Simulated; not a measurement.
# VHf, a composed functional: a self-consistent calculation at fixed positions

Program: an electronic-structure code (development build), plane waves with its own PAW datasets. The cell is a known structure type with other elements put in, then strained and with its atoms displaced. It was generated, and needn't be a real material.

## Input

Lengths are in Å, energies in eV and positions fractional. Keys for the starting density, mixing and convergence are left out.

```yaml
crystal:
  lattice:
    - [3.173113, -0.009239, 0.033172]
    - [-0.009239, 3.183455, 0.04342]
    - [0.033172, 0.04342, 3.064769]
  atoms:
    - { symbol: V, position: [0.47635, 0.507443, 0.505568] }
    - { symbol: Hf, position: [0.007468, 0.022783, 0.999182] }
kpoints:
  mp_grid: { grid: [6, 6, 6], shift: [0.5, 0.0, 0.5] }
magnetization:
  spin_polarized: false
scf:
  occupations: { method: fermi_dirac }
  lower_state_search: "off"
hamiltonian:
  pseudopotentials: { kind: paw }
  xc: { exchange: r2scan, correlation: pbe }
basis:
  ecutwfc: 500
```

## Result

- Free energy: -18646.7912 eV per cell, -9323.3956 eV per atom (its zero depends on the PAW datasets)
- Energy extrapolated to zero smearing: -18646.7317 eV per cell
- Valence electrons: 39
- k-points at the start of the run: 108
- Spin: not polarised

Electrons near each atom are the smooth valence density's integral over a sphere (radii in Å: V 1.40, Hf 1.40). The spheres may overlap, only waves up to 11 Å⁻¹ are summed, and the values aren't ionic charges.

| Atom | Electrons |
|---|---|
| V 1 | 12.54 |
| Hf 2 | 24.45 |

Long-wave Fourier components of the smooth valence density, as its integral over the cell times exp(-iG·r), in electrons:

| h k l | d, Å | Re | Im |
|---|---|---|---|
| 0 1 0 | 3.183 | 9.23 | -2.19 |
| 1 0 0 | 3.172 | 9.46 | -2.16 |
| 0 0 1 | 3.063 | 9.21 | 0.39 |
| 1 -1 0 | 2.254 | 20.1 | 2.58 |
| 1 1 0 | 2.240 | 19.8 | -1.93 |
| 0 1 1 | 2.239 | 20.0 | -2.41 |
| 1 0 1 | 2.228 | 20.0 | 0.16 |
| 1 0 -1 | 2.180 | 19.4 | 0.45 |
| 0 1 -1 | 2.177 | 19.4 | -2.04 |
| 1 1 1 | 1.839 | 5.69 | -2.32 |
| 1 -1 -1 | 1.819 | 5.86 | -0.15 |
| 1 -1 1 | 1.812 | 5.75 | 0.29 |
| 1 1 -1 | 1.779 | 5.45 | -2.66 |
| 0 2 0 | 1.591 | 12.6 | -2.86 |

This state isn't known to be the ground state.
